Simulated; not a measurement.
# Tl2Se6NaMo, revPBE: a self-consistent calculation at fixed positions

Program: an electronic-structure code (development build), plane waves with its own PAW datasets. The cell is a known structure type with other elements put in, at an estimated volume. It was generated, and needn't be a real material.

## Input

Lengths are in Å, energies in eV and positions fractional. Keys for the starting density, mixing and convergence are left out.

```yaml
crystal:
  lattice:
    - [0.0, 5.017015, 5.017015]
    - [5.017015, 0.0, 5.017015]
    - [5.017015, 5.017015, 0.0]
  atoms:
    - { symbol: Tl, position: [0.25, 0.25, 0.25] }
    - { symbol: Tl, position: [0.75, 0.75, 0.75] }
    - { symbol: Se, position: [0.765, 0.235, 0.235] }
    - { symbol: Se, position: [0.235, 0.765, 0.235] }
    - { symbol: Se, position: [0.235, 0.765, 0.765] }
    - { symbol: Se, position: [0.765, 0.235, 0.765] }
    - { symbol: Se, position: [0.235, 0.235, 0.765] }
    - { symbol: Se, position: [0.765, 0.765, 0.235] }
    - { symbol: Na, position: [0.5, 0.5, 0.5] }
    - { symbol: Mo, position: [0.0, 0.0, 0.0] }
kpoints:
  mp_grid: { grid: [3, 3, 3], shift: [0.0, 0.0, 0.0] }
magnetization:
  spin_polarized: false
scf:
  occupations: { method: fermi_dirac }
  lower_state_search: "off"
hamiltonian:
  pseudopotentials: { kind: paw }
  xc: revpbe
basis:
  ecutwfc: 420
```

## Result

- Free energy: -62199.2796 eV per cell, -6219.9280 eV per atom (its zero depends on the PAW datasets)
- Energy extrapolated to zero smearing: -62199.1070 eV per cell
- Valence electrons: 145
- k-points at the start of the run: 4
- Spin: not polarised

Electrons near each atom are the smooth valence density's integral over a sphere (radii in Å: Tl 1.40, Se 1.40, Na 1.40, Mo 1.40). The spheres may overlap, only waves up to 11 Å⁻¹ are summed, and the values aren't ionic charges.

| Atom | Electrons |
|---|---|
| Tl 1 | 11.11 |
| Tl 2 | 11.11 |
| Se 3 | 15.04 |
| Se 4 | 15.04 |
| Se 5 | 15.04 |
| Se 6 | 15.04 |
| Se 7 | 15.04 |
| Se 8 | 15.04 |
| Na 9 | 8.60 |
| Mo 10 | 13.15 |

Long-wave Fourier components of the smooth valence density, as its integral over the cell times exp(-iG·r), in electrons:

| h k l | d, Å | Re | Im |
|---|---|---|---|
| 0 1 0 | 5.793 | 11.6 | 0.00 |
| 1 0 0 | 5.793 | 11.6 | 0.00 |
| 1 1 1 | 5.793 | 11.6 | 0.00 |
| 0 0 1 | 5.793 | 11.6 | 0.00 |
| 0 1 1 | 5.017 | 26.7 | 0.00 |
| 1 0 1 | 5.017 | 26.7 | 0.00 |
| 1 1 0 | 5.017 | 26.7 | 0.00 |
| 1 -1 0 | 3.548 | 8.98 | 0.00 |
| 0 1 -1 | 3.548 | 8.98 | 0.00 |
| 1 0 -1 | 3.548 | 8.98 | 0.00 |
| 1 2 1 | 3.548 | 8.98 | 0.00 |
| 2 1 1 | 3.548 | 8.98 | 0.00 |
| 1 1 2 | 3.548 | 8.98 | 0.00 |
| 0 2 1 | 3.025 | -0.91 | 0.00 |

This state isn't known to be the ground state.
